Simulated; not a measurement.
# Lu4Cd8Ga4Se16, LDA: a self-consistent calculation at fixed positions

Program: an electronic-structure code (development build), plane waves with its own PAW datasets. The cell is a slab in vacuum. It was generated, and needn't be a real material.

## Input

Lengths are in Å, energies in eV and positions fractional. Keys for the starting density, mixing and convergence are left out.

```yaml
crystal:
  lattice:
    - [6.943608, 0.0, 0.0]
    - [0.449612, -7.42744, 0.0]
    - [0.0, 0.0, 31.56228665]
  atoms:
    - { symbol: Lu, position: [0.543025, 0.29604, 0.47228071] }
    - { symbol: Lu, position: [0.608216, 0.292867, 0.72703494] }
    - { symbol: Lu, position: [0.021633, 0.658637, 0.33424199] }
    - { symbol: Lu, position: [0.061743, 0.605406, 0.60124599] }
    - { symbol: Cd, position: [0.534753, 0.805942, 0.27242362] }
    - { symbol: Cd, position: [0.548327, 0.792782, 0.53772918] }
    - { symbol: Cd, position: [0.02152, 0.169576, 0.27239018] }
    - { symbol: Cd, position: [0.063837, 0.131631, 0.53158169] }
    - { symbol: Cd, position: [0.527464, 0.799806, 0.40384302] }
    - { symbol: Cd, position: [0.602016, 0.77626, 0.66442022] }
    - { symbol: Cd, position: [0.04981, 0.169677, 0.40251608] }
    - { symbol: Cd, position: [0.096058, 0.139852, 0.66145721] }
    - { symbol: Ga, position: [0.545899, 0.321147, 0.33638245] }
    - { symbol: Ga, position: [0.584907, 0.296802, 0.60017125] }
    - { symbol: Ga, position: [0.035033, 0.672956, 0.46976875] }
    - { symbol: Ga, position: [0.095123, 0.642839, 0.72498668] }
    - { symbol: Se, position: [0.415234, 0.18771, 0.27798357] }
    - { symbol: Se, position: [0.449097, 0.137938, 0.53343561] }
    - { symbol: Se, position: [0.91239, 0.842977, 0.26930875] }
    - { symbol: Se, position: [0.943318, 0.778573, 0.52712452] }
    - { symbol: Se, position: [0.40566, 0.160229, 0.40011349] }
    - { symbol: Se, position: [0.460293, 0.110496, 0.66226982] }
    - { symbol: Se, position: [0.924383, 0.807871, 0.41170703] }
    - { symbol: Se, position: [0.976575, 0.781755, 0.66724585] }
    - { symbol: Se, position: [0.438541, 0.650069, 0.46551947] }
    - { symbol: Se, position: [0.461794, 0.623688, 0.73069125] }
    - { symbol: Se, position: [0.876055, 0.318916, 0.335239] }
    - { symbol: Se, position: [0.917617, 0.285927, 0.5996289] }
    - { symbol: Se, position: [0.38369, 0.637687, 0.33710919] }
    - { symbol: Se, position: [0.471908, 0.604744, 0.60084014] }
    - { symbol: Se, position: [0.922258, 0.327589, 0.4693882] }
    - { symbol: Se, position: [0.972761, 0.323492, 0.72861226] }
kpoints:
  mp_grid: { grid: [3, 3, 1], shift: [0.0, 0.5, 0.0] }
magnetization:
  spin_polarized: false
scf:
  occupations: { method: fermi_dirac }
  lower_state_search: "off"
hamiltonian:
  pseudopotentials: { kind: paw }
  xc: lda
efield:
  axis: 3
  dipole_correction: true
basis:
  ecutwfc: 420
```

## Result

- Free energy: -223886.5870 eV per cell, -6996.4558 eV per atom (its zero depends on the PAW datasets)
- Energy extrapolated to zero smearing: -223886.3379 eV per cell
- Valence electrons: 568
- k-points at the start of the run: 5
- Spin: not polarised

Electrons near each atom are the smooth valence density's integral over a sphere (radii in Å: Lu 1.40, Cd 1.40, Ga 1.40, Se 1.40). The spheres may overlap, only waves up to 11 Å⁻¹ are summed, and the values aren't ionic charges.

| Atom | Electrons |
|---|---|
| Lu 1 | 23.13 |
| Lu 2 | 22.94 |
| Lu 3 | 23.02 |
| Lu 4 | 22.98 |
| Cd 5 | 18.66 |
| Cd 6 | 18.82 |
| Cd 7 | 18.76 |
| Cd 8 | 18.76 |
| Cd 9 | 18.86 |
| Cd 10 | 18.84 |
| Cd 11 | 18.84 |
| Cd 12 | 18.83 |
| Ga 13 | 12.24 |
| Ga 14 | 12.21 |
| Ga 15 | 12.56 |
| Ga 16 | 12.11 |
| Se 17 | 14.97 |
| Se 18 | 15.26 |
| Se 19 | 15.08 |
| Se 20 | 15.36 |
| Se 21 | 15.15 |
| Se 22 | 15.16 |
| Se 23 | 15.18 |
| Se 24 | 15.30 |
| Se 25 | 15.20 |
| Se 26 | 15.09 |
| Se 27 | 15.23 |
| Se 28 | 15.27 |
| Se 29 | 15.18 |
| Se 30 | 15.19 |
| Se 31 | 15.13 |
| Se 32 | 15.10 |

Long-wave Fourier components of the smooth valence density, as its integral over the cell times exp(-iG·r), in electrons:

| h k l | d, Å | Re | Im |
|---|---|---|---|
| 0 0 1 | 31.562 | -346 | 1.68 |
| 0 0 2 | 15.781 | -24.9 | -3.14 |
| 0 0 3 | 10.521 | 117 | 2.38 |
| 0 0 4 | 7.891 | 28.2 | 2.39 |
| 0 1 0 | 7.427 | -13.1 | -5.29 |
| 0 1 1 | 7.230 | 18.3 | -31.5 |
| 0 1 -1 | 7.230 | -4.41 | 32.3 |
| 1 0 0 | 6.931 | 1.56 | 9.94 |
| 1 0 1 | 6.770 | -6.89 | -12.5 |
| 1 0 -1 | 6.770 | 5.90 | 6.76 |
| 0 1 2 | 6.720 | 5.75 | 1.97 |
| 0 1 -2 | 6.720 | 3.56 | 2.70 |
| 1 0 2 | 6.346 | -0.40 | -6.17 |
| 1 0 -2 | 6.346 | -9.93 | -3.05 |

This state isn't known to be the ground state.
